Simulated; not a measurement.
# Au2Ge4La2, HSE06: a self-consistent calculation at fixed positions

Program: an electronic-structure code (development build), plane waves with its own PAW datasets. The cell is a known structure type with other elements put in, at an estimated volume. It was generated, and needn't be a real material.

## Input

Lengths are in Å, energies in eV and positions fractional. Keys for the starting density, mixing and convergence are left out.

```yaml
crystal:
  lattice:
    - [4.120727, 0.0, 0.0]
    - [0.0, 4.120727, 0.0]
    - [0.0, 0.0, 9.690582]
  atoms:
    - { symbol: Au, position: [0.75, 0.25, 0.0] }
    - { symbol: Au, position: [0.25, 0.75, 0.0] }
    - { symbol: Ge, position: [0.25, 0.25, 0.1694] }
    - { symbol: Ge, position: [0.75, 0.75, 0.8306] }
    - { symbol: La, position: [0.25, 0.25, 0.75315] }
    - { symbol: La, position: [0.75, 0.75, 0.24685] }
    - { symbol: Ge, position: [0.75, 0.25, 0.5] }
    - { symbol: Ge, position: [0.25, 0.75, 0.5] }
kpoints:
  mp_grid: { grid: [3, 3, 1], shift: [0, 0, 0] }
magnetization:
  spin_polarized: false
scf:
  occupations: { method: fermi_dirac }
hamiltonian:
  pseudopotentials: { kind: paw }
  xc: hse06
basis:
  ecutwfc: 420
```

## Result

The hybrid ran on the mesh above. Its free energy and density were then corrected to a 5×5×2 mesh, by adding the change that a PBE run showed between the two meshes.

- Free energy: -56000.1171 eV per cell, -7000.0146 eV per atom (its zero depends on the PAW datasets)
- Valence electrons: 116
- k-points at the start of the run: 3
- Spin: not polarised

Electrons near each atom are the smooth valence density's integral over a sphere (radii in Å: Au 1.40, Ge 1.40, La 1.40). The spheres may overlap, only waves up to 11 Å⁻¹ are summed, and the values aren't ionic charges.

| Atom | Electrons |
|---|---|
| Au 1 | 18.17 |
| Au 2 | 18.17 |
| Ge 3 | 13.13 |
| Ge 4 | 13.13 |
| La 5 | 8.34 |
| La 6 | 8.34 |
| Ge 7 | 12.70 |
| Ge 8 | 12.70 |

Long-wave Fourier components of the smooth valence density, as its integral over the cell times exp(-iG·r), in electrons:

| h k l | d, Å | Re | Im |
|---|---|---|---|
| 0 0 1 | 9.691 | 22.7 | 0.00 |
| 0 0 2 | 4.845 | 27.9 | 0.00 |
| 0 1 1 | 3.792 | -7.88 | 0.00 |
| 0 1 -1 | 3.792 | 7.88 | 0.00 |
| 1 0 1 | 3.792 | -7.88 | 0.00 |
| 1 0 -1 | 3.792 | 7.88 | 0.00 |
| 0 0 3 | 3.230 | -15.8 | 0.00 |
| 0 1 2 | 3.139 | -16.4 | 0.00 |
| 0 1 -2 | 3.139 | 16.4 | 0.00 |
| 1 0 2 | 3.139 | -16.4 | 0.00 |
| 1 0 -2 | 3.139 | 16.4 | 0.00 |
| 1 1 0 | 2.914 | 15.4 | 0.00 |
| 1 -1 0 | 2.914 | -15.4 | 0.00 |
| 1 1 1 | 2.790 | -5.64 | 0.00 |

This state isn't known to be the ground state.
